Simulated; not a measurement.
# CdEr4S8, a composed functional: a self-consistent calculation at fixed positions

Program: an electronic-structure code (development build), plane waves with its own PAW datasets. The cell is a crystal's, with a point defect. It was generated, and needn't be a real material.

## Input

Lengths are in Å, energies in eV and positions fractional. Keys for the starting density, mixing and convergence are left out.

```yaml
crystal:
  lattice:
    - [-0.037652, 5.667316, 5.637723]
    - [5.571761, 0.006047, 5.594024]
    - [5.588467, 5.640324, -0.01066]
  atoms:
    - { symbol: Cd, position: [0.12152, 0.123294, 0.128002] }
    - { symbol: Er, position: [0.49549, 0.502164, 0.502201] }
    - { symbol: Er, position: [0.007818, 0.515387, 0.516093] }
    - { symbol: Er, position: [0.482278, 0.52388, 0.993872] }
    - { symbol: Er, position: [0.517634, 0.011687, 0.482656] }
    - { symbol: S, position: [0.242924, 0.238186, 0.27009] }
    - { symbol: S, position: [0.267128, 0.774267, 0.752978] }
    - { symbol: S, position: [0.264812, 0.274603, 0.720338] }
    - { symbol: S, position: [0.794074, 0.240979, 0.744237] }
    - { symbol: S, position: [0.73583, 0.279924, 0.250532] }
    - { symbol: S, position: [0.71654, 0.718037, 0.761179] }
    - { symbol: S, position: [0.261372, 0.713902, 0.259328] }
    - { symbol: S, position: [0.721414, 0.714322, 0.303604] }
kpoints:
  mp_grid: { grid: [3, 3, 3], shift: [0.0, 0.0, 0.0] }
magnetization:
  spin_polarized: false
scf:
  occupations: { method: fermi_dirac, width: 0.0605 }
  lower_state_search: standard
hamiltonian:
  pseudopotentials: { kind: paw }
  xc: { exchange: r2scan, correlation: pbe }
total_charge: 1
basis:
  ecutwfc: 500
```

## Result

- Free energy: -63917.6648 eV per cell, -4916.7434 eV per atom (its zero depends on the PAW datasets)
- Energy extrapolated to zero smearing: -63917.3482 eV per cell
- Valence electrons: 155
- k-points at the start of the run: 14
- Spin: not polarised

Electrons near each atom are the smooth valence density's integral over a sphere (radii in Å: Cd 1.40, Er 1.40, S 1.32). The spheres may overlap, only waves up to 11 Å⁻¹ are summed, and the values aren't ionic charges.

| Atom | Electrons |
|---|---|
| Cd 1 | 18.59 |
| Er 2 | 19.91 |
| Er 3 | 19.89 |
| Er 4 | 19.94 |
| Er 5 | 19.80 |
| S 6 | 5.29 |
| S 7 | 5.20 |
| S 8 | 5.41 |
| S 9 | 5.04 |
| S 10 | 5.36 |
| S 11 | 5.38 |
| S 12 | 5.46 |
| S 13 | 5.27 |

Long-wave Fourier components of the smooth valence density, as its integral over the cell times exp(-iG·r), in electrons:

| h k l | d, Å | Re | Im |
|---|---|---|---|
| 1 0 0 | 6.535 | -28.1 | -14.3 |
| 0 0 1 | 6.494 | -29.7 | -11.8 |
| 1 1 1 | 6.477 | 29.2 | -19.0 |
| 0 1 0 | 6.468 | -29.5 | -9.14 |
| 1 0 1 | 5.651 | 0.57 | -16.2 |
| 1 1 0 | 5.621 | 1.64 | -17.0 |
| 0 1 1 | 5.599 | -0.34 | -17.9 |
| 2 1 1 | 3.997 | -16.2 | -1.80 |
| 1 0 -1 | 3.986 | 15.6 | -4.73 |
| 1 -1 0 | 3.985 | 15.5 | 6.23 |
| 0 1 -1 | 3.974 | 16.9 | 5.44 |
| 1 1 2 | 3.970 | -14.6 | 7.65 |
| 1 2 1 | 3.948 | -14.7 | 10.5 |
| 2 0 1 | 3.415 | -42.2 | -1.63 |

This state isn't known to be the ground state.
